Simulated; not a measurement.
# LaS, a composed functional: a self-consistent calculation at fixed positions

Program: an electronic-structure code (development build), plane waves with its own PAW datasets. The cell is a crystal's, with a point defect. It was generated, and needn't be a real material.

## Input

Lengths are in Å, energies in eV and positions fractional. Keys for the starting density, mixing and convergence are left out.

```yaml
crystal:
  lattice:
    - [0.016067, 3.146441, 3.059163]
    - [3.293192, -0.174657, 3.249887]
    - [3.233128, 3.277102, -0.114593]
  atoms:
    - { symbol: La, position: [0.995931, 0.003482, 0.987822] }
    - { symbol: S, position: [0.506536, 0.495053, 0.510896] }
kpoints:
  mp_grid: { grid: [5, 5, 5], shift: [0.5, 0.5, 0.5] }
magnetization:
  spin_polarized: false
scf:
  occupations: { method: fermi_dirac }
  lower_state_search: "off"
hamiltonian:
  pseudopotentials: { kind: paw }
  xc: { exchange: r2scan, correlation: pbesol }
basis:
  ecutwfc: 500
```

## Result

- Free energy: -7187.4763 eV per cell, -3593.7382 eV per atom (its zero depends on the PAW datasets)
- Energy extrapolated to zero smearing: -7187.4500 eV per cell
- Valence electrons: 17
- k-points at the start of the run: 63
- Spin: not polarised

Electrons near each atom are the smooth valence density's integral over a sphere (radii in Å: La 1.40, S 1.32). The spheres may overlap, only waves up to 11 Å⁻¹ are summed, and the values aren't ionic charges.

| Atom | Electrons |
|---|---|
| La 1 | 8.05 |
| S 2 | 5.26 |

Long-wave Fourier components of the smooth valence density, as its integral over the cell times exp(-iG·r), in electrons:

| h k l | d, Å | Re | Im |
|---|---|---|---|
| 0 1 0 | 3.920 | 1.85 | -0.25 |
| 0 0 1 | 3.825 | 1.78 | 0.69 |
| 1 1 1 | 3.651 | 1.68 | 0.71 |
| 1 0 0 | 3.625 | 1.66 | 0.28 |
| 1 0 1 | 3.288 | 7.61 | 0.13 |
| 0 1 1 | 3.254 | 7.52 | 0.13 |
| 1 1 0 | 3.201 | 7.32 | -0.01 |
| 0 1 -1 | 2.409 | 4.10 | -0.09 |
| 1 -1 0 | 2.327 | 3.72 | 0.01 |
| 1 2 1 | 2.308 | 3.63 | 0.07 |
| 1 1 2 | 2.299 | 3.56 | 0.15 |
| 1 0 -1 | 2.257 | 3.38 | -0.07 |
| 2 1 1 | 2.193 | 3.06 | 0.07 |
| 1 -1 1 | 2.041 | 0.81 | 0.29 |

This state isn't known to be the ground state.
